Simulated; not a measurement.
# Zn6Bi6Ag, r2SCAN: a self-consistent calculation at fixed positions

Program: an electronic-structure code (development build), plane waves with its own PAW datasets. The system is an isolated atom, molecule or cluster in a periodic box.

## Input

Lengths are in Å, energies in eV and positions fractional. Keys for the starting density, mixing and convergence are left out.

```yaml
crystal:
  lattice:
    - [15.866713, 0.0, 0.0]
    - [0.0, 16.254105, 0.0]
    - [0.0, 0.0, 15.781317]
  atoms:
    - { symbol: Zn, position: [0.337268004, 0.529375332, 0.619547167] }
    - { symbol: Bi, position: [0.36484693, 0.571283432, 0.367144322] }
    - { symbol: Bi, position: [0.367259571, 0.38042895, 0.596704953] }
    - { symbol: Zn, position: [0.517008904, 0.329229737, 0.608482405] }
    - { symbol: Bi, position: [0.548214192, 0.371401217, 0.346444365] }
    - { symbol: Zn, position: [0.395878708, 0.42249107, 0.339093033] }
    - { symbol: Bi, position: [0.452135295, 0.629571005, 0.651140799] }
    - { symbol: Zn, position: [0.603281534, 0.578380703, 0.660906967] }
    - { symbol: Bi, position: [0.630957005, 0.621133887, 0.40117394] }
    - { symbol: Zn, position: [0.482160526, 0.670770263, 0.393506927] }
    - { symbol: Bi, position: [0.637478055, 0.428674939, 0.635580514] }
    - { symbol: Ag, position: [0.496862178, 0.501368241, 0.499433474] }
    - { symbol: Zn, position: [0.662731996, 0.472525897, 0.380589424] }
kpoints:
  mp_grid: { grid: [1, 1, 1], shift: [0.0, 0.0, 0.0] }
magnetization:
  spin_polarized: true
scf:
  occupations: { method: fermi_dirac, width: 0.0275 }
hamiltonian:
  pseudopotentials: { kind: paw }
  xc: r2scan
basis:
  ecutwfc: 500
```

## Result

- Free energy: -102010.4810 eV per cell, -7846.9601 eV per atom (its zero depends on the PAW datasets)
- Energy extrapolated to zero smearing: -102010.4643 eV per cell
- Valence electrons: 181
- k-points at the start of the run: 1
- Spin: collinear
- Total spin moment of the cell: about 1.0 μB

Electrons near each atom are the smooth valence density's integral over a sphere (radii in Å: Zn 1.40, Bi 1.40, Ag 1.40). The spheres may overlap, only waves up to 11 Å⁻¹ are summed, and the values aren't ionic charges. The spin moments are the program's own, from other spheres that don't overlap.

| Atom | Electrons | Spin moment, μB |
|---|---|---|
| Zn 1 | 11.22 | 0.09 |
| Bi 2 | 12.91 | -0.14 |
| Bi 3 | 12.90 | 0.21 |
| Zn 4 | 11.17 | 0.09 |
| Bi 5 | 12.90 | -0.10 |
| Zn 6 | 11.16 | -0.09 |
| Bi 7 | 12.90 | 0.22 |
| Zn 8 | 11.17 | 0.09 |
| Bi 9 | 12.91 | -0.15 |
| Zn 10 | 11.21 | -0.09 |
| Bi 11 | 12.89 | 0.22 |
| Ag 12 | 17.88 | 0.02 |
| Zn 13 | 11.21 | -0.09 |

Long-wave Fourier components of the smooth valence density, as its integral over the cell times exp(-iG·r), in electrons:

| h k l | d, Å | Re | Im |
|---|---|---|---|
| 0 1 0 | 16.254 | -142 | 0.52 |
| 1 0 0 | 15.867 | -140 | -0.41 |
| 0 0 1 | 15.781 | -127 | -0.09 |
| 1 1 0 | 11.354 | 107 | -0.14 |
| 1 -1 0 | 11.354 | 107 | 0.97 |
| 0 1 1 | 11.322 | 104 | -0.50 |
| 0 1 -1 | 11.322 | 95.6 | -0.72 |
| 1 0 1 | 11.189 | 102 | 0.92 |
| 1 0 -1 | 11.189 | 95.7 | 0.46 |
| 1 1 1 | 9.216 | -77.4 | -0.06 |
| 1 1 -1 | 9.216 | -72.5 | 0.05 |
| 1 -1 1 | 9.216 | -77.1 | -1.68 |
| 1 -1 -1 | 9.216 | -77.6 | -0.82 |
| 0 2 0 | 8.127 | 56.5 | -0.64 |

This state isn't known to be the ground state.
